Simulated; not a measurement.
# HgCrO3, r2SCAN: a self-consistent calculation at fixed positions

Program: an electronic-structure code (development build), plane waves with its own PAW datasets. The cell is a known structure type with other elements put in, at an estimated volume. It was generated, and needn't be a real material.

## Input

Lengths are in Å, energies in eV and positions fractional. Keys for the starting density, mixing and convergence are left out.

```yaml
crystal:
  lattice:
    - [3.697088, 0.0, 0.0]
    - [0.0, 3.697088, 0.0]
    - [0.0, 0.0, 4.545466]
  atoms:
    - { symbol: Hg, position: [0.0, 0.0, 0.0] }
    - { symbol: Cr, position: [0.5, 0.5, 0.5668] }
    - { symbol: O, position: [0.5, 0.5, 0.2102] }
    - { symbol: O, position: [0.5, 0.0, 0.6889] }
    - { symbol: O, position: [0.0, 0.5, 0.6889] }
kpoints:
  mp_grid: { grid: [5, 5, 4], shift: [0.0, 0.0, 0.5] }
magnetization:
  spin_polarized: false
scf:
  occupations: { method: cold, width: 0.0297 }
  lower_state_search: "off"
hamiltonian:
  pseudopotentials: { kind: paw }
  xc: r2scan
basis:
  ecutwfc: 500
```

## Result

- Free energy: -18913.6498 eV per cell, -3782.7300 eV per atom (its zero depends on the PAW datasets)
- Energy extrapolated to zero smearing: -18913.6497 eV per cell
- Valence electrons: 52
- k-points at the start of the run: 12
- Spin: not polarised

Electrons near each atom are the smooth valence density's integral over a sphere (radii in Å: Hg 1.40, Cr 1.40, O 0.95). The spheres may overlap, only waves up to 11 Å⁻¹ are summed, and the values aren't ionic charges.

| Atom | Electrons |
|---|---|
| Hg 1 | 18.50 |
| Cr 2 | 14.95 |
| O 3 | 5.68 |
| O 4 | 5.70 |
| O 5 | 5.70 |

Long-wave Fourier components of the smooth valence density, as its integral over the cell times exp(-iG·r), in electrons:

| h k l | d, Å | Re | Im |
|---|---|---|---|
| 0 0 1 | 4.545 | 2.93 | 9.32 |
| 0 1 0 | 3.697 | -0.72 | 0.00 |
| 1 0 0 | 3.697 | -0.72 | 0.00 |
| 0 1 1 | 2.868 | 19.2 | 0.57 |
| 0 1 -1 | 2.868 | 19.2 | -0.57 |
| 1 0 1 | 2.868 | 19.2 | 0.57 |
| 1 0 -1 | 2.868 | 19.2 | -0.57 |
| 1 1 0 | 2.614 | 15.2 | 0.00 |
| 1 -1 0 | 2.614 | 15.2 | 0.00 |
| 0 0 2 | 2.273 | 6.34 | -12.2 |
| 1 1 1 | 2.266 | 6.07 | -6.94 |
| 1 1 -1 | 2.266 | 6.07 | 6.94 |
| 1 -1 1 | 2.266 | 6.07 | -6.94 |
| 1 -1 -1 | 2.266 | 6.07 | 6.94 |

This state isn't known to be the ground state.
